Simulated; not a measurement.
# TeK2Cl6, r2SCAN: a self-consistent calculation at fixed positions

Program: an electronic-structure code (development build), plane waves with its own PAW datasets. The cell is strained, with displaced atoms. It was generated, and needn't be a real material.

## Input

Lengths are in Å, energies in eV and positions fractional. Keys for the starting density, mixing and convergence are left out.

```yaml
crystal:
  lattice:
    - [0.079216, 7.170903, 0.081681]
    - [7.474722, 0.079216, -0.07821]
    - [3.832272, 3.567302, -4.97768]
  atoms:
    - { symbol: Te, position: [0.954512, 0.014258, 0.039263] }
    - { symbol: K, position: [0.211805, 0.745668, 0.524522] }
    - { symbol: K, position: [0.783375, 0.285296, 0.466907] }
    - { symbol: Cl, position: [0.233409, 0.195927, 0.521775] }
    - { symbol: Cl, position: [0.737248, 0.717674, 0.532787] }
    - { symbol: Cl, position: [0.227938, 0.270617, 0.986397] }
    - { symbol: Cl, position: [0.246207, 0.732176, 0.995583] }
    - { symbol: Cl, position: [0.782611, 0.771488, 0.005007] }
    - { symbol: Cl, position: [0.736572, 0.264728, 0.012168] }
kpoints:
  mp_grid: { grid: [3, 3, 4], shift: [0.0, 0.5, 0.5] }
magnetization:
  spin_polarized: false
scf:
  occupations: { method: fermi_dirac }
  lower_state_search: "off"
hamiltonian:
  pseudopotentials: { kind: paw }
  xc: r2scan
basis:
  ecutwfc: 500
```

## Result

- Free energy: -16592.7691 eV per cell, -1843.6410 eV per atom (its zero depends on the PAW datasets)
- Energy extrapolated to zero smearing: -16592.7691 eV per cell
- Valence electrons: 76
- k-points at the start of the run: 18
- Spin: not polarised

Electrons near each atom are the smooth valence density's integral over a sphere (radii in Å: Te 1.40, K 1.40, Cl 1.28). The spheres may overlap, only waves up to 11 Å⁻¹ are summed, and the values aren't ionic charges.

| Atom | Electrons |
|---|---|
| Te 1 | 13.89 |
| K 2 | 7.78 |
| K 3 | 7.78 |
| Cl 4 | 6.18 |
| Cl 5 | 6.21 |
| Cl 6 | 6.22 |
| Cl 7 | 6.16 |
| Cl 8 | 6.26 |
| Cl 9 | 6.22 |

Long-wave Fourier components of the smooth valence density, as its integral over the cell times exp(-iG·r), in electrons:

| h k l | d, Å | Re | Im |
|---|---|---|---|
| 0 1 1 | 6.040 | 9.45 | -4.22 |
| 0 1 0 | 5.914 | 11.0 | -0.70 |
| 1 0 0 | 5.883 | 17.8 | 3.38 |
| 1 0 1 | 5.754 | 14.9 | 0.37 |
| 1 1 1 | 5.231 | 10.3 | 4.23 |
| 1 -1 0 | 5.117 | 8.81 | 1.71 |
| 0 0 1 | 4.978 | 9.67 | -1.52 |
| 0 2 1 | 3.736 | 12.1 | -1.08 |
| 1 -1 -1 | 3.626 | 10.9 | 7.32 |
| 1 1 0 | 3.609 | 13.2 | 0.01 |
| 1 1 2 | 3.603 | 13.2 | -2.58 |
| 2 0 1 | 3.584 | 13.0 | 3.67 |
| 1 -1 1 | 3.513 | 13.1 | 6.74 |
| 1 2 2 | 3.178 | 1.91 | -3.39 |

This state isn't known to be the ground state.
